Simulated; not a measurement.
# TlCs2F6V, PBE: a self-consistent calculation at fixed positions

Program: an electronic-structure code (development build), plane waves with its own PAW datasets. The cell is a known structure type with other elements put in, then strained and with its atoms displaced. It was generated, and needn't be a real material.

## Input

Lengths are in Å, energies in eV and positions fractional. Keys for the starting density, mixing and convergence are left out.

```yaml
crystal:
  lattice:
    - [0.019391, 4.782253, 4.801431]
    - [4.875748, 0.031942, 4.788881]
    - [4.861761, 4.755716, 0.045928]
  atoms:
    - { symbol: Tl, position: [0.4759, 0.522481, 0.497818] }
    - { symbol: Cs, position: [0.28652, 0.24271, 0.252416] }
    - { symbol: Cs, position: [0.695601, 0.786577, 0.775538] }
    - { symbol: F, position: [0.80492, 0.187722, 0.243941] }
    - { symbol: F, position: [0.223353, 0.77717, 0.237296] }
    - { symbol: F, position: [0.175356, 0.735704, 0.850031] }
    - { symbol: F, position: [0.754559, 0.212256, 0.811889] }
    - { symbol: F, position: [0.239818, 0.178529, 0.824796] }
    - { symbol: F, position: [0.785759, 0.761386, 0.20303] }
    - { symbol: V, position: [0.98128, 0.997639, 0.014196] }
kpoints:
  mp_grid: { grid: [3, 3, 3], shift: [0.0, 0.0, 0.0] }
magnetization:
  spin_polarized: false
scf:
  occupations: { method: fermi_dirac, width: 0.0999 }
  lower_state_search: "off"
hamiltonian:
  pseudopotentials: { kind: paw }
  xc: pbe
basis:
  ecutwfc: 420
```

## Result

- Free energy: -30556.4162 eV per cell, -3055.6416 eV per atom (its zero depends on the PAW datasets)
- Energy extrapolated to zero smearing: -30556.2266 eV per cell
- Valence electrons: 86
- k-points at the start of the run: 14
- Spin: not polarised

Electrons near each atom are the smooth valence density's integral over a sphere (radii in Å: Tl 1.40, Cs 1.40, F 0.96, V 1.40). The spheres may overlap, only waves up to 11 Å⁻¹ are summed, and the values aren't ionic charges.

| Atom | Electrons |
|---|---|
| Tl 1 | 11.14 |
| Cs 2 | 6.68 |
| Cs 3 | 6.69 |
| F 4 | 6.66 |
| F 5 | 6.66 |
| F 6 | 6.66 |
| F 7 | 6.66 |
| F 8 | 6.66 |
| F 9 | 6.66 |
| V 10 | 11.97 |

Long-wave Fourier components of the smooth valence density, as its integral over the cell times exp(-iG·r), in electrons:

| h k l | d, Å | Re | Im |
|---|---|---|---|
| 1 1 1 | 5.573 | 4.34 | 0.00 |
| 1 0 0 | 5.544 | 5.44 | -0.25 |
| 0 1 0 | 5.523 | 10.2 | 2.69 |
| 0 0 1 | 5.502 | 13.5 | -3.35 |
| 0 1 1 | 4.859 | 23.5 | 0.32 |
| 1 1 0 | 4.772 | 21.9 | 5.64 |
| 1 0 1 | 4.753 | 21.9 | -1.86 |
| 1 2 1 | 3.416 | 13.6 | -7.40 |
| 1 1 2 | 3.399 | 13.9 | 2.87 |
| 1 -1 0 | 3.396 | 13.2 | 2.41 |
| 1 0 -1 | 3.393 | 16.4 | 3.36 |
| 2 1 1 | 3.388 | 11.4 | 3.53 |
| 0 1 -1 | 3.347 | 14.1 | 1.07 |
| 1 2 2 | 2.929 | -3.15 | 0.08 |

This state isn't known to be the ground state.
